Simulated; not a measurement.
# BeSe, HSE06 with spin-orbit coupling: a self-consistent calculation at fixed positions

Program: an electronic-structure code (development build), plane waves with its own PAW datasets. The cell is a known structure type with other elements put in, at an estimated volume. It was generated, and needn't be a real material.

## Input

Lengths are in Å, energies in eV and positions fractional. Keys for the starting density, mixing and convergence are left out.

```yaml
crystal:
  lattice:
    - [0.0, 2.588942, 2.588942]
    - [2.588942, 0.0, 2.588942]
    - [2.588942, 2.588942, 0.0]
  atoms:
    - { symbol: Be, position: [0.0, 0.0, 0.0] }
    - { symbol: Se, position: [0.25, 0.25, 0.25] }
kpoints:
  mp_grid: { grid: [4, 4, 4], shift: [0, 0, 0] }
magnetization:
  noncollinear: true
  spin_orbit: true
scf:
  occupations: { method: gaussian, width: 0.0194 }
hamiltonian:
  pseudopotentials: { kind: paw_fr }
  xc: hse06
basis:
  ecutwfc: 420
```

## Result

The hybrid ran on the mesh above. Its free energy and density were then corrected to a 6×6×6 mesh, by adding the change that a PBE run showed between the two meshes.

- Free energy: -5564.4184 eV per cell, -2782.2092 eV per atom (its zero depends on the PAW datasets)
- Valence electrons: 18
- k-points at the start of the run: 8
- Spin: spinor wavefunctions, with every site's spin moment under 0.01 μB

Electrons near each atom are the smooth valence density's integral over a sphere (radii in Å: Be 1.31, Se 1.40). The spheres may overlap, only waves up to 11 Å⁻¹ are summed, and the values aren't ionic charges.

| Atom | Electrons |
|---|---|
| Be 1 | 2.09 |
| Se 2 | 15.24 |

Long-wave Fourier components of the smooth valence density, as its integral over the cell times exp(-iG·r), in electrons:

| h k l | d, Å | Re | Im |
|---|---|---|---|
| 0 0 1 | 2.990 | 0.53 | -10.9 |
| 0 1 0 | 2.990 | 0.53 | -10.9 |
| 1 0 0 | 2.990 | 0.53 | -10.9 |
| 1 1 1 | 2.990 | 0.53 | 10.9 |
| 0 1 1 | 2.589 | -9.50 | 0.00 |
| 1 0 1 | 2.589 | -9.50 | 0.00 |
| 1 1 0 | 2.589 | -9.50 | 0.00 |
| 1 2 1 | 1.831 | 7.05 | 0.00 |
| 2 1 1 | 1.831 | 7.05 | 0.00 |
| 0 1 -1 | 1.831 | 7.05 | 0.00 |
| 1 0 -1 | 1.831 | 7.05 | 0.00 |
| 1 1 2 | 1.831 | 7.05 | 0.00 |
| 1 -1 0 | 1.831 | 7.05 | 0.00 |
| 0 1 2 | 1.561 | -0.11 | 5.84 |

This state isn't known to be the ground state.
